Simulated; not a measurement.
# Er2Ge2Ti2, a composed functional: a self-consistent calculation at fixed positions

Program: an electronic-structure code (development build), plane waves with its own PAW datasets. The cell matches entry 1526900 of the Crystallography Open Database, at 0.980 times its volume per atom.

## Input

Lengths are in Å, energies in eV and positions fractional. Keys for the starting density, mixing and convergence are left out.

```yaml
crystal:
  lattice:
    - [3.974289, 0.0, 0.0]
    - [0.0, 3.974289, 0.0]
    - [0.0, 0.0, 7.471783]
  atoms:
    - { symbol: Er, position: [0.25, 0.25, 0.657] }
    - { symbol: Er, position: [0.75, 0.75, 0.343] }
    - { symbol: Ge, position: [0.25, 0.25, 0.254] }
    - { symbol: Ge, position: [0.75, 0.75, 0.746] }
    - { symbol: Ti, position: [0.75, 0.25, 0.0] }
    - { symbol: Ti, position: [0.25, 0.75, 0.0] }
kpoints:
  mp_grid: { grid: [3, 3, 1], shift: [0, 0, 0] }
magnetization:
  spin_polarized: false
scf:
  occupations: { method: fermi_dirac, width: 0.0181 }
hamiltonian:
  pseudopotentials: { kind: paw }
  xc: { preset: r2scan0, exx: 0.357 }
basis:
  ecutwfc: 500
```

## Result

The hybrid ran on the mesh above. Its free energy and density were then corrected to a 5×5×3 mesh, by adding the change that an r2SCAN run showed between the two meshes.

- Free energy: -37788.3844 eV per cell, -6298.0641 eV per atom (its zero depends on the PAW datasets)
- Valence electrons: 96
- Spin: not polarised

Electrons near each atom are the smooth valence density's integral over a sphere (radii in Å: Er 1.40, Ge 1.40, Ti 1.40). The spheres may overlap, only waves up to 11 Å⁻¹ are summed, and the values aren't ionic charges.

| Atom | Electrons |
|---|---|
| Er 1 | 20.17 |
| Er 2 | 20.17 |
| Ge 3 | 13.29 |
| Ge 4 | 13.29 |
| Ti 5 | 10.83 |
| Ti 6 | 10.83 |

Long-wave Fourier components of the smooth valence density, as its integral over the cell times exp(-iG·r), in electrons:

| h k l | d, Å | Re | Im |
|---|---|---|---|
| 0 0 1 | 7.472 | -1.14 | 0.00 |
| 0 0 2 | 3.736 | -18.1 | 0.00 |
| 0 1 1 | 3.509 | 5.62 | 0.00 |
| 0 1 -1 | 3.509 | -5.62 | 0.00 |
| 1 0 1 | 3.509 | 5.61 | 0.00 |
| 1 0 -1 | 3.509 | -5.62 | 0.00 |
| 1 1 0 | 2.810 | -33.3 | -0.02 |
| 1 -1 0 | 2.810 | 33.5 | 0.00 |
| 0 1 2 | 2.722 | -24.2 | 0.03 |
| 0 1 -2 | 2.722 | 24.2 | -0.03 |
| 1 0 2 | 2.722 | -24.2 | 0.03 |
| 1 0 -2 | 2.722 | 24.2 | -0.03 |
| 1 1 1 | 2.630 | 28.1 | -0.03 |
| 1 1 -1 | 2.630 | 28.1 | -0.03 |

A later search on this cell and these settings reached a lower state, so the state above isn't the ground state.
